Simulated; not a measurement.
# Cu2F4, a composed functional: a self-consistent calculation at fixed positions

Program: an electronic-structure code (development build), plane waves with its own PAW datasets. The cell matches entry 1533167 of the Crystallography Open Database, at 0.996 times its volume per atom.

## Input

Lengths are in Å, energies in eV and positions fractional. Keys for the starting density, mixing and convergence are left out.

```yaml
crystal:
  lattice:
    - [3.30485579, 0.0, 0.0]
    - [0.0, 4.56327776, 0.0]
    - [-2.76698027, 0.0, 4.58507043]
  atoms:
    - { symbol: Cu, position: [0.0, 0.0, 0.0], spin: 1.0 }
    - { symbol: Cu, position: [0.0, 0.5, 0.5], spin: -1.0 }
    - { symbol: F, position: [0.2558, 0.2968, 0.2951] }
    - { symbol: F, position: [0.7442, 0.7968, 0.2049] }
    - { symbol: F, position: [0.7442, 0.7032, 0.7049] }
    - { symbol: F, position: [0.2558, 0.2032, 0.7951] }
kpoints:
  mp_grid: { grid: [6, 4, 4], shift: [0, 0, 0] }
magnetization:
  spin_polarized: true
scf:
  occupations: { method: fermi_dirac, width: 0.0437 }
hamiltonian:
  pseudopotentials: { kind: paw }
  xc:
    exchange: pbe
    correlation: pbe
    exx: { coeff: 0.18, omega: 0.277 }
basis:
  ecutwfc: 420
```

## Result

- Free energy: -16480.6182 eV per cell, -2746.7697 eV per atom (its zero depends on the PAW datasets)
- Energy extrapolated to zero smearing: -16480.6182 eV per cell
- Valence electrons: 66
- k-points at the start of the run: 52
- Spin: collinear
- Total spin moment of the cell: about 0.0 μB

Electrons near each atom are the smooth valence density's integral over a sphere (radii in Å: Cu 1.40, F 0.96). The spheres may overlap, only waves up to 11 Å⁻¹ are summed, and the values aren't ionic charges. The spin moments are the program's own, from other spheres that don't overlap.

| Atom | Electrons | Spin moment, μB |
|---|---|---|
| Cu 1 | 18.81 | 0.79 |
| Cu 2 | 18.81 | -0.79 |
| F 3 | 6.76 | 0.00 |
| F 4 | 6.76 | 0.00 |
| F 5 | 6.76 | 0.00 |
| F 6 | 6.76 | 0.00 |

Long-wave Fourier components of the smooth valence density, as its integral over the cell times exp(-iG·r), in electrons:

| h k l | d, Å | Re | Im |
|---|---|---|---|
| 0 1 1 | 3.234 | 31.4 | 0.00 |
| 0 1 -1 | 3.234 | 31.4 | 0.00 |
| 1 0 0 | 2.829 | 27.2 | 0.00 |
| 1 1 -1 | 2.665 | 21.5 | 0.00 |
| 1 -1 -1 | 2.665 | 21.5 | 0.00 |
| 1 0 -2 | 2.533 | 16.6 | 0.00 |
| 1 1 0 | 2.405 | -18.1 | 0.00 |
| 1 -1 0 | 2.405 | 18.1 | 0.00 |
| 0 0 2 | 2.292 | 9.70 | 0.00 |
| 0 2 0 | 2.282 | 9.90 | 0.00 |
| 1 1 -2 | 2.215 | 14.7 | 0.00 |
| 1 -1 -2 | 2.215 | -14.7 | 0.00 |
| 0 1 2 | 2.049 | 8.52 | 0.00 |
| 0 1 -2 | 2.049 | -8.52 | 0.00 |

This state isn't known to be the ground state.
